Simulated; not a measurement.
# Ba2Sb2LiCa, r2SCAN: a self-consistent calculation at fixed positions

Program: an electronic-structure code (development build), plane waves with its own PAW datasets. The cell is a crystal's, with a point defect. It was generated, and needn't be a real material.

## Input

Lengths are in Å, energies in eV and positions fractional. Keys for the starting density, mixing and convergence are left out.

```yaml
crystal:
  lattice:
    - [4.985409, -0.064119, 0.000764]
    - [-2.548233, 4.457454, -0.004084]
    - [0.001406, -0.007867, 9.538958]
  atoms:
    - { symbol: Ba, position: [0.973188, 0.941144, 0.00458] }
    - { symbol: Ba, position: [0.007594, 0.998943, 0.465737] }
    - { symbol: Sb, position: [0.645369, 0.343001, 0.28334] }
    - { symbol: Sb, position: [0.368428, 0.691479, 0.719195] }
    - { symbol: Li, position: [0.244084, 0.622671, 0.245379] }
    - { symbol: Ca, position: [0.606592, 0.261538, 0.731814] }
kpoints:
  mp_grid: { grid: [4, 4, 2], shift: [0.5, 0.0, 0.0] }
magnetization:
  spin_polarized: false
scf:
  occupations: { method: fermi_dirac, width: 0.0128 }
  lower_state_search: "off"
hamiltonian:
  pseudopotentials: { kind: paw }
  xc: r2scan
basis:
  ecutwfc: 500
```

## Result

- Free energy: -26958.7696 eV per cell, -4493.1283 eV per atom (its zero depends on the PAW datasets)
- Energy extrapolated to zero smearing: -26958.7692 eV per cell
- Valence electrons: 63
- k-points at the start of the run: 16
- Spin: not polarised

Electrons near each atom are the smooth valence density's integral over a sphere (radii in Å: Ba 1.40, Sb 1.40, Li 1.40, Ca 1.40). The spheres may overlap, only waves up to 11 Å⁻¹ are summed, and the values aren't ionic charges.

| Atom | Electrons |
|---|---|
| Ba 1 | 7.33 |
| Ba 2 | 7.38 |
| Sb 3 | 13.21 |
| Sb 4 | 13.33 |
| Li 5 | 2.61 |
| Ca 6 | 8.61 |

Long-wave Fourier components of the smooth valence density, as its integral over the cell times exp(-iG·r), in electrons:

| h k l | d, Å | Re | Im |
|---|---|---|---|
| 0 0 1 | 9.539 | -6.48 | 4.31 |
| 0 0 2 | 4.769 | -20.1 | 0.76 |
| 0 1 0 | 4.424 | -1.60 | -2.43 |
| 1 -1 0 | 4.391 | -3.29 | -6.49 |
| 1 0 0 | 4.296 | -9.25 | 3.59 |
| 0 1 -1 | 4.016 | 12.6 | 0.67 |
| 0 1 1 | 4.011 | -9.10 | 4.42 |
| 1 -1 1 | 3.990 | -10.9 | -4.69 |
| 1 -1 -1 | 3.987 | 15.0 | 5.02 |
| 1 0 -1 | 3.918 | -6.63 | 7.66 |
| 1 0 1 | 3.916 | 13.4 | -6.99 |
| 0 1 -2 | 3.246 | 11.5 | 4.09 |
| 0 1 2 | 3.241 | 22.2 | 5.55 |
| 1 -1 2 | 3.232 | 24.4 | 5.34 |

This state isn't known to be the ground state.
